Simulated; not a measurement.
# Nd2Co2OsC, r2SCAN: a self-consistent calculation at fixed positions

Program: an electronic-structure code (development build), plane waves with its own PAW datasets. The cell is a known structure type with other elements put in, at an estimated volume. It was generated, and needn't be a real material.

## Input

Lengths are in Å, energies in eV and positions fractional. Keys for the starting density, mixing and convergence are left out.

```yaml
crystal:
  lattice:
    - [-2.032676, 3.018352, 4.341062]
    - [4.065351, 0.0, 0.0]
    - [2.032676, 3.018352, -4.341062]
  atoms:
    - { symbol: Nd, position: [0.19023, 0.69023, 0.80977] }
    - { symbol: Nd, position: [0.80977, 0.30977, 0.19023] }
    - { symbol: Co, position: [0.292, 0.0, 0.292] }
    - { symbol: Co, position: [0.708, 0.0, 0.708] }
    - { symbol: Os, position: [0.5, 0.5, 0.5] }
    - { symbol: C, position: [0.0, 0.0, 0.0] }
kpoints:
  mp_grid: { grid: [4, 5, 4], shift: [0.0, 0.5, 0.0] }
magnetization:
  spin_polarized: false
scf:
  occupations: { method: cold, width: 0.0591 }
hamiltonian:
  pseudopotentials: { kind: paw }
  xc: r2scan
basis:
  ecutwfc: 500
```

## Result

- Free energy: -36597.4948 eV per cell, -6099.5825 eV per atom (its zero depends on the PAW datasets)
- Energy extrapolated to zero smearing: -36597.4916 eV per cell
- Valence electrons: 82
- k-points at the start of the run: 42 (the crystal's symmetry wasn't imposed)
- Spin: not polarised

Electrons near each atom are the smooth valence density's integral over a sphere (radii in Å: Nd 1.40, Co 1.39, Os 1.40, C 1.06). The spheres may overlap, only waves up to 11 Å⁻¹ are summed, and the values aren't ionic charges.

| Atom | Electrons |
|---|---|
| Nd 1 | 11.55 |
| Nd 2 | 11.55 |
| Co 3 | 17.50 |
| Co 4 | 17.50 |
| Os 5 | 14.87 |
| C 6 | 4.06 |

Long-wave Fourier components of the smooth valence density, as its integral over the cell times exp(-iG·r), in electrons:

| h k l | d, Å | Re | Im |
|---|---|---|---|
| 0 0 1 | 4.956 | -9.93 | 0.00 |
| 1 0 0 | 4.956 | -9.95 | 0.00 |
| 1 0 -1 | 4.341 | 30.9 | 0.00 |
| 1 -1 -1 | 3.682 | 13.6 | 0.00 |
| 0 1 0 | 3.682 | 13.6 | 0.00 |
| 0 1 1 | 3.372 | -9.11 | 0.00 |
| 1 -1 0 | 3.372 | -9.11 | 0.00 |
| 1 0 1 | 3.018 | 2.81 | 0.00 |
| 1 -1 -2 | 2.663 | 11.9 | 0.00 |
| 2 -1 -1 | 2.663 | 11.9 | 0.00 |
| 0 1 -1 | 2.663 | 11.9 | 0.00 |
| 1 1 0 | 2.663 | 11.9 | 0.00 |
| 1 0 -2 | 2.610 | -21.3 | 0.00 |
| 2 0 -1 | 2.610 | -21.3 | 0.00 |

This state isn't known to be the ground state.
